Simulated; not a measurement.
# Pr2O2I2, PBE: a self-consistent calculation at fixed positions

Program: an electronic-structure code (development build), plane waves with its own PAW datasets. The cell is strained, with displaced atoms. It was generated, and needn't be a real material.

## Input

Lengths are in Å, energies in eV and positions fractional. Keys for the starting density, mixing and convergence are left out.

```yaml
crystal:
  lattice:
    - [4.083886, 0.073642, 0.227628]
    - [0.073642, 3.914518, -0.01832]
    - [0.510408, -0.041079, 9.132622]
  atoms:
    - { symbol: Pr, position: [0.007451, 0.525691, 0.125556] }
    - { symbol: Pr, position: [0.524119, 0.018693, 0.863203] }
    - { symbol: O, position: [0.007414, 0.982246, 0.008511] }
    - { symbol: O, position: [0.475893, 0.525814, 0.00341] }
    - { symbol: I, position: [0.967528, 0.458505, 0.650909] }
    - { symbol: I, position: [0.501, 0.986866, 0.311215] }
kpoints:
  mp_grid: { grid: [5, 5, 2], shift: [0.5, 0.0, 0.5] }
magnetization:
  spin_polarized: false
scf:
  occupations: { method: fermi_dirac }
  lower_state_search: "off"
hamiltonian:
  pseudopotentials: { kind: paw }
  xc: pbe
basis:
  ecutwfc: 420
```

## Result

- Free energy: -30038.7697 eV per cell, -5006.4616 eV per atom (its zero depends on the PAW datasets)
- Energy extrapolated to zero smearing: -30038.3171 eV per cell
- Valence electrons: 72
- k-points at the start of the run: 25
- Spin: not polarised

Electrons near each atom are the smooth valence density's integral over a sphere (radii in Å: Pr 1.40, O 0.95, I 1.40). The spheres may overlap, only waves up to 11 Å⁻¹ are summed, and the values aren't ionic charges.

| Atom | Electrons |
|---|---|
| Pr 1 | 10.72 |
| Pr 2 | 10.49 |
| O 3 | 5.74 |
| O 4 | 5.74 |
| I 5 | 15.15 |
| I 6 | 15.19 |

Long-wave Fourier components of the smooth valence density, as its integral over the cell times exp(-iG·r), in electrons:

| h k l | d, Å | Re | Im |
|---|---|---|---|
| 0 0 1 | 9.090 | 12.2 | -1.73 |
| 0 0 2 | 4.545 | -4.36 | -4.28 |
| 1 0 0 | 4.063 | -0.14 | 2.47 |
| 0 1 0 | 3.912 | 0.46 | -0.42 |
| 1 0 1 | 3.873 | -5.00 | 7.95 |
| 0 1 -1 | 3.610 | -2.96 | 13.0 |
| 0 1 1 | 3.578 | 6.70 | -6.94 |
| 1 0 -1 | 3.564 | 1.13 | -11.7 |
| 1 0 2 | 3.212 | 5.97 | -31.9 |
| 0 0 3 | 3.030 | 19.1 | 5.14 |
| 0 1 -2 | 2.983 | -3.45 | -25.4 |
| 0 1 2 | 2.947 | -6.21 | 28.2 |
| 1 0 -2 | 2.874 | 3.95 | 24.9 |
| 1 1 0 | 2.873 | -19.8 | -2.35 |

This state isn't known to be the ground state.
